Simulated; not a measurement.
# Co2Sb2, PBE: a self-consistent calculation at fixed positions

Program: an electronic-structure code (development build), plane waves with its own PAW datasets. The cell matches entry 9008885 of the Crystallography Open Database, at 1.004 times its volume per atom.

## Input

Lengths are in Å, energies in eV and positions fractional. Keys for the starting density, mixing and convergence are left out.

```yaml
crystal:
  lattice:
    - [1.935579, 3.352518, 0.0]
    - [-1.935579, 3.352518, 0.0]
    - [0.0, 0.0, 5.194923]
  atoms:
    - { symbol: Co, position: [0.0, 0.0, 0.0] }
    - { symbol: Co, position: [0.0, 0.0, 0.5] }
    - { symbol: Sb, position: [0.33333, 0.33334, 0.25] }
    - { symbol: Sb, position: [0.66666, 0.66667, 0.75] }
kpoints:
  mp_grid: { grid: [5, 5, 4], shift: [0.0, 0.0, 0.0] }
magnetization:
  spin_polarized: false
scf:
  occupations: { method: fermi_dirac }
  lower_state_search: "off"
hamiltonian:
  pseudopotentials: { kind: paw }
  xc: pbe
basis:
  ecutwfc: 420
```

## Result

- Free energy: -23221.8673 eV per cell, -5805.4668 eV per atom (its zero depends on the PAW datasets)
- Energy extrapolated to zero smearing: -23221.8164 eV per cell
- Valence electrons: 64
- k-points at the start of the run: 15
- Spin: not polarised

Electrons near each atom are the smooth valence density's integral over a sphere (radii in Å: Co 1.39, Sb 1.40). The spheres may overlap, only waves up to 11 Å⁻¹ are summed, and the values aren't ionic charges.

| Atom | Electrons |
|---|---|
| Co 1 | 17.02 |
| Co 2 | 17.02 |
| Sb 3 | 13.32 |
| Sb 4 | 13.32 |

Long-wave Fourier components of the smooth valence density, as its integral over the cell times exp(-iG·r), in electrons:

| h k l | d, Å | Re | Im |
|---|---|---|---|
| 0 1 0 | 3.353 | 17.0 | 0.00 |
| 1 0 0 | 3.353 | 17.0 | 0.00 |
| 1 1 0 | 3.353 | 17.0 | 0.00 |
| 0 1 1 | 2.817 | -14.5 | 0.00 |
| 0 1 -1 | 2.817 | 14.5 | 0.00 |
| 1 0 1 | 2.817 | -14.5 | 0.00 |
| 1 0 -1 | 2.817 | 14.5 | 0.00 |
| 1 1 1 | 2.817 | 14.5 | 0.00 |
| 1 1 -1 | 2.817 | -14.5 | 0.00 |
| 0 0 2 | 2.598 | 7.70 | 0.00 |
| 0 1 2 | 2.053 | 25.6 | 0.00 |
| 0 1 -2 | 2.053 | 25.6 | 0.00 |
| 1 0 2 | 2.053 | 25.6 | 0.00 |
| 1 0 -2 | 2.053 | 25.6 | 0.00 |

This state isn't known to be the ground state.
